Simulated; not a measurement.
# Gd4Mn4Si4, PBE +U: a self-consistent calculation at fixed positions

Program: an electronic-structure code (development build), plane waves with its own PAW datasets. The cell matches entry 1521339 of the Crystallography Open Database, at 0.990 times its volume per atom.

## Input

Lengths are in Å, energies in eV and positions fractional. Keys for the starting density, mixing and convergence are left out.

```yaml
crystal:
  lattice:
    - [4.00213511, 0.0, 0.0]
    - [0.0, 4.00213511, 0.0]
    - [0.0, 0.0, 14.27056146]
  atoms:
    - { symbol: Gd, position: [0.25, 0.25, 0.3305], spin: 7.0 }
    - { symbol: Gd, position: [0.25, 0.25, 0.8305], spin: 7.0 }
    - { symbol: Gd, position: [0.75, 0.75, 0.1695], spin: 7.0 }
    - { symbol: Gd, position: [0.75, 0.75, 0.6695], spin: 7.0 }
    - { symbol: Mn, position: [0.75, 0.25, 0.0], spin: 4.5 }
    - { symbol: Mn, position: [0.75, 0.25, 0.5], spin: 4.5 }
    - { symbol: Mn, position: [0.25, 0.75, 0.0], spin: 4.5 }
    - { symbol: Mn, position: [0.25, 0.75, 0.5], spin: 4.5 }
    - { symbol: Si, position: [0.25, 0.25, 0.11] }
    - { symbol: Si, position: [0.25, 0.25, 0.61] }
    - { symbol: Si, position: [0.75, 0.75, 0.39] }
    - { symbol: Si, position: [0.75, 0.75, 0.89] }
kpoints:
  mp_grid: { grid: [5, 5, 2], shift: [0.0, 0.0, 0.0] }
magnetization:
  spin_polarized: true
scf:
  occupations: { method: cold, width: 0.0301 }
hamiltonian:
  pseudopotentials: { kind: paw }
  xc: pbe
  hubbard:
    projectors: all-electron-ortho-atomic
    sites: [{ species: Gd, l: f, u_eff: 5.4 }]
basis:
  ecutwfc: 420
```

## Result

- Free energy: -55473.3385 eV per cell, -4622.7782 eV per atom (its zero depends on the PAW datasets)
- Energy extrapolated to zero smearing: -55473.3382 eV per cell
- Valence electrons: 148
- k-points at the start of the run: 26 (the crystal's symmetry wasn't imposed)
- Spin: collinear
- Total spin moment of the cell: about 31.3 μB

Electrons near each atom are the smooth valence density's integral over a sphere (radii in Å: Gd 1.40, Mn 1.40, Si 1.40). The spheres may overlap, only waves up to 11 Å⁻¹ are summed, and the values aren't ionic charges. The spin moments are the program's own, from other spheres that don't overlap.

| Atom | Electrons | Spin moment, μB |
|---|---|---|
| Gd 1 | 15.77 | 7.23 |
| Gd 2 | 15.77 | 7.23 |
| Gd 3 | 15.77 | 7.23 |
| Gd 4 | 15.77 | 7.23 |
| Mn 5 | 14.46 | 3.00 |
| Mn 6 | 14.46 | 3.00 |
| Mn 7 | 14.49 | -2.79 |
| Mn 8 | 14.49 | -2.79 |
| Si 9 | 3.55 | -0.03 |
| Si 10 | 3.55 | -0.03 |
| Si 11 | 3.55 | -0.03 |
| Si 12 | 3.55 | -0.03 |

Long-wave Fourier components of the smooth valence density, as its integral over the cell times exp(-iG·r), in electrons:

| h k l | d, Å | Re | Im |
|---|---|---|---|
| 0 0 2 | 7.135 | 24.3 | 0.00 |
| 0 0 4 | 3.568 | 18.4 | 0.00 |
| 0 1 2 | 3.491 | 33.4 | 0.09 |
| 0 1 -2 | 3.491 | -33.4 | 0.09 |
| 1 0 2 | 3.491 | 33.4 | -0.09 |
| 1 0 -2 | 3.491 | -33.4 | -0.09 |
| 1 1 0 | 2.830 | -3.02 | 0.00 |
| 1 -1 0 | 2.830 | 3.02 | 0.00 |
| 0 1 4 | 2.663 | -34.3 | -0.02 |
| 0 1 -4 | 2.663 | 34.3 | -0.02 |
| 1 0 4 | 2.663 | -34.3 | 0.02 |
| 1 0 -4 | 2.663 | 34.3 | 0.02 |
| 1 1 2 | 2.631 | 56.9 | 0.00 |
| 1 1 -2 | 2.631 | 56.9 | 0.00 |

A later search on this cell and these settings reached a lower state, so the state above isn't the ground state.
